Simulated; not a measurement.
# W2Fe2O8, PBE +U: a self-consistent calculation at fixed positions

Program: an electronic-structure code (development build), plane waves with its own PAW datasets. The cell is a known structure type with other elements put in, at an estimated volume. It was generated, and needn't be a real material.

## Input

Lengths are in Å, energies in eV and positions fractional. Keys for the starting density, mixing and convergence are left out.

```yaml
crystal:
  lattice:
    - [4.61127673, 0.0, 0.0]
    - [0.71591376, 5.67504443, 0.0]
    - [-0.20615612, -0.12292198, 4.77763736]
  atoms:
    - { symbol: W, position: [0.02117, 0.17347, 0.25421], spin: 1.0 }
    - { symbol: W, position: [0.97883, 0.82653, 0.74579], spin: -1.0 }
    - { symbol: Fe, position: [0.4953, 0.6601, 0.2453], spin: 4.0 }
    - { symbol: Fe, position: [0.5047, 0.3399, 0.7547], spin: -4.0 }
    - { symbol: O, position: [0.249, 0.3519, 0.4239] }
    - { symbol: O, position: [0.751, 0.6481, 0.5761] }
    - { symbol: O, position: [0.2162, 0.8811, 0.4276] }
    - { symbol: O, position: [0.7838, 0.1189, 0.5724] }
    - { symbol: O, position: [0.7362, 0.3801, 0.097] }
    - { symbol: O, position: [0.2638, 0.6199, 0.903] }
    - { symbol: O, position: [0.779, 0.9073, 0.0502] }
    - { symbol: O, position: [0.221, 0.0927, 0.9498] }
kpoints:
  mp_grid: { grid: [4, 3, 4], shift: [0.0, 0.5, 0.0] }
magnetization:
  spin_polarized: true
scf:
  occupations: { method: fermi_dirac }
hamiltonian:
  pseudopotentials: { kind: paw }
  xc: pbe
  hubbard:
    projectors: all-electron-ortho-atomic
    sites: [{ species: Fe, l: d, u: 2.38, j: 0.78 }]
basis:
  ecutwfc: 420
```

## Result

- Free energy: -34268.9588 eV per cell, -2855.7466 eV per atom (its zero depends on the PAW datasets)
- Energy extrapolated to zero smearing: -34268.9577 eV per cell
- Valence electrons: 108
- k-points at the start of the run: 26
- Spin: collinear
- Total spin moment of the cell: about 0.0 μB

Electrons near each atom are the smooth valence density's integral over a sphere (radii in Å: W 1.40, Fe 1.40, O 0.95). The spheres may overlap, only waves up to 11 Å⁻¹ are summed, and the values aren't ionic charges. The spin moments are the program's own, from other spheres that don't overlap.

| Atom | Electrons | Spin moment, μB |
|---|---|---|
| W 1 | 14.21 | -0.01 |
| W 2 | 14.21 | 0.01 |
| Fe 3 | 16.01 | 3.13 |
| Fe 4 | 16.01 | -3.13 |
| O 5 | 5.90 | 0.00 |
| O 6 | 5.90 | 0.00 |
| O 7 | 5.88 | 0.04 |
| O 8 | 5.88 | -0.04 |
| O 9 | 5.89 | 0.01 |
| O 10 | 5.89 | -0.01 |
| O 11 | 5.85 | 0.01 |
| O 12 | 5.85 | -0.01 |

Long-wave Fourier components of the smooth valence density, as the integral over the cell of the density times exp(-iG·r), in electrons:

| h k l | d, Å | Re | Im |
|---|---|---|---|
| 0 1 0 | 5.673 | -2.14 | 0.00 |
| 0 0 1 | 4.778 | 0.11 | 0.00 |
| 1 0 0 | 4.571 | -3.64 | 0.00 |
| 1 1 0 | 3.797 | 23.8 | 0.00 |
| 0 1 -1 | 3.702 | -2.71 | 0.00 |
| 0 1 1 | 3.609 | 2.91 | 0.00 |
| 1 0 -1 | 3.370 | 0.99 | 0.00 |
| 1 -1 0 | 3.362 | 24.8 | 0.00 |
| 1 0 1 | 3.240 | -4.85 | 0.00 |
| 1 1 -1 | 3.048 | 35.4 | 0.00 |
| 1 1 1 | 2.903 | -29.8 | 0.00 |
| 0 2 0 | 2.837 | -15.0 | 0.00 |
| 1 -1 -1 | 2.767 | -27.2 | 0.00 |
| 1 -1 1 | 2.732 | 25.4 | 0.00 |

This state isn't known to be the ground state.
